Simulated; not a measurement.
# Tm2Si2O7, a composed functional: a self-consistent calculation at fixed positions

Program: an electronic-structure code (development build), plane waves with its own PAW datasets. The cell is a slab in vacuum. It was generated, and needn't be a real material.

## Input

Lengths are in Å, energies in eV and positions fractional. Keys for the starting density, mixing and convergence are left out.

```yaml
crystal:
  lattice:
    - [5.654245, 0.0, 0.0]
    - [-1.452086, 5.414941, 0.0]
    - [0.0, 0.0, 12.530371]
  atoms:
    - { symbol: Tm, position: [0.765898, 0.374118, 0.172947], spin: 2.0 }
    - { symbol: Tm, position: [0.372866, 0.751947, 0.171649], spin: 2.0 }
    - { symbol: Si, position: [0.218776, 0.213868, 0.017197], spin: 0.0 }
    - { symbol: Si, position: [0.902974, 0.899627, 0.318012], spin: 0.0 }
    - { symbol: O, position: [0.481883, 0.483326, 0.279352], spin: 0.0 }
    - { symbol: O, position: [0.641454, 0.644318, 0.059228], spin: 0.0 }
    - { symbol: O, position: [0.137947, 0.130516, 0.345174], spin: 0.0 }
    - { symbol: O, position: [0.424032, 0.130078, 0.08066], spin: 0.0 }
    - { symbol: O, position: [0.012492, 0.712583, 0.252327], spin: 0.0 }
    - { symbol: O, position: [0.719102, 0.995575, 0.248626], spin: 0.0 }
    - { symbol: O, position: [0.114784, 0.429698, 0.08871], spin: 0.0 }
kpoints:
  mp_grid: { grid: [4, 4, 1], shift: [0.0, 0.5, 0.0] }
magnetization:
  spin_polarized: true
scf:
  occupations: { method: fermi_dirac, width: 0.0187 }
hamiltonian:
  pseudopotentials: { kind: paw }
  xc:
    exchange: { pbe: { weight: 1.0, kappa: 0.789, mu: 0.2111 } }
    correlation: { pbe: { weight: 1.0, beta: 0.0511 } }
basis:
  ecutwfc: 420
```

## Result

- Free energy: -31068.7981 eV per cell, -2824.4362 eV per atom (its zero depends on the PAW datasets)
- Energy extrapolated to zero smearing: -31068.7906 eV per cell
- Valence electrons: 96
- k-points at the start of the run: 8
- Spin: collinear
- Total spin moment of the cell: about 6.0 μB

Electrons near each atom are the smooth valence density's integral over a sphere (radii in Å: Tm 1.40, Si 1.40, O 0.95). The spheres may overlap, only waves up to 11 Å⁻¹ are summed, and the values aren't ionic charges. The spin moments are the program's own, from other spheres that don't overlap.

| Atom | Electrons | Spin moment, μB |
|---|---|---|
| Tm 1 | 20.86 | 1.83 |
| Tm 2 | 20.88 | 1.84 |
| Si 3 | 4.72 | 0.04 |
| Si 4 | 6.53 | 0.00 |
| O 5 | 5.44 | 0.65 |
| O 6 | 5.44 | 0.66 |
| O 7 | 5.59 | 0.17 |
| O 8 | 5.82 | 0.08 |
| O 9 | 5.87 | 0.06 |
| O 10 | 5.88 | 0.06 |
| O 11 | 5.77 | 0.11 |

Long-wave Fourier components of the smooth valence density, as its integral over the cell times exp(-iG·r), in electrons:

| h k l | d, Å | Re | Im |
|---|---|---|---|
| 0 0 1 | 12.530 | 34.2 | -73.8 |
| 0 0 2 | 6.265 | -31.0 | -38.6 |
| 1 0 0 | 5.461 | -11.1 | 2.56 |
| 0 1 0 | 5.415 | -13.3 | 3.47 |
| 1 0 1 | 5.006 | -5.93 | 9.03 |
| 1 0 -1 | 5.006 | -15.8 | -6.81 |
| 0 1 1 | 4.971 | -5.83 | 11.3 |
| 0 1 -1 | 4.971 | -17.3 | -9.18 |
| 1 -1 0 | 4.467 | -14.0 | 0.87 |
| 1 -1 1 | 4.208 | -12.7 | 15.8 |
| 1 -1 -1 | 4.208 | -14.8 | -14.7 |
| 0 0 3 | 4.177 | -22.8 | 2.57 |
| 1 0 2 | 4.117 | 6.27 | 6.19 |
| 1 0 -2 | 4.117 | -3.14 | -22.2 |

This state isn't known to be the ground state. An open f shell has many self-consistent states, and a run often ends in a higher one.
